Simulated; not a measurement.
# Ga2Y6La2, PBE: a self-consistent calculation at fixed positions

Program: an electronic-structure code (development build), plane waves with its own PAW datasets. The cell is a known structure type with other elements put in, at an estimated volume. It was generated, and needn't be a real material.

## Input

Lengths are in Å, energies in eV and positions fractional. Keys for the starting density, mixing and convergence are left out.

```yaml
crystal:
  lattice:
    - [3.438599, 1.98528, 5.555458]
    - [-3.438599, 1.98528, 5.555458]
    - [0.0, -3.970547, 5.555458]
  atoms:
    - { symbol: Ga, position: [0.0, 0.0, 0.0] }
    - { symbol: Ga, position: [0.5, 0.5, 0.5] }
    - { symbol: "Y", position: [0.8048, 0.6952, 0.25] }
    - { symbol: "Y", position: [0.25, 0.8048, 0.6952] }
    - { symbol: "Y", position: [0.6952, 0.25, 0.8048] }
    - { symbol: "Y", position: [0.1952, 0.3048, 0.75] }
    - { symbol: "Y", position: [0.75, 0.1952, 0.3048] }
    - { symbol: "Y", position: [0.3048, 0.75, 0.1952] }
    - { symbol: La, position: [0.25, 0.25, 0.25] }
    - { symbol: La, position: [0.75, 0.75, 0.75] }
kpoints:
  mp_grid: { grid: [3, 3, 3], shift: [0.5, 0.5, 0.5] }
magnetization:
  spin_polarized: false
scf:
  occupations: { method: fermi_dirac, width: 0.0103 }
  lower_state_search: "off"
hamiltonian:
  pseudopotentials: { kind: paw }
  xc: pbe
basis:
  ecutwfc: 420
```

## Result

- Free energy: -43149.9716 eV per cell, -4314.9972 eV per atom (its zero depends on the PAW datasets)
- Energy extrapolated to zero smearing: -43149.9688 eV per cell
- Valence electrons: 114
- k-points at the start of the run: 6
- Spin: not polarised

Electrons near each atom are the smooth valence density's integral over a sphere (radii in Å: Ga 1.40, Y 1.40, La 1.40). The spheres may overlap, only waves up to 11 Å⁻¹ are summed, and the values aren't ionic charges.

| Atom | Electrons |
|---|---|
| Ga 1 | 13.08 |
| Ga 2 | 13.08 |
| Y 3 | 9.28 |
| Y 4 | 9.28 |
| Y 5 | 9.28 |
| Y 6 | 9.28 |
| Y 7 | 9.28 |
| Y 8 | 9.28 |
| La 9 | 8.45 |
| La 10 | 8.45 |

Long-wave Fourier components of the smooth valence density, as its integral over the cell times exp(-iG·r), in electrons:

| h k l | d, Å | Re | Im |
|---|---|---|---|
| 0 1 1 | 4.846 | 22.2 | 0.00 |
| 1 0 1 | 4.846 | 22.2 | 0.00 |
| 1 1 0 | 4.846 | 22.2 | 0.00 |
| 1 -1 0 | 3.439 | 15.9 | 0.00 |
| 0 1 -1 | 3.439 | 15.9 | 0.00 |
| 1 0 -1 | 3.439 | 15.9 | 0.00 |
| 1 2 1 | 3.414 | 18.7 | 0.00 |
| 2 1 1 | 3.414 | 18.7 | 0.00 |
| 1 1 2 | 3.414 | 18.7 | 0.00 |
| 0 1 2 | 2.924 | 13.3 | 0.00 |
| 0 2 1 | 2.924 | -13.3 | 0.00 |
| 1 2 0 | 2.924 | 13.3 | 0.00 |
| 2 0 1 | 2.924 | 13.3 | 0.00 |
| 2 1 0 | 2.924 | -13.3 | 0.00 |

This state isn't known to be the ground state.
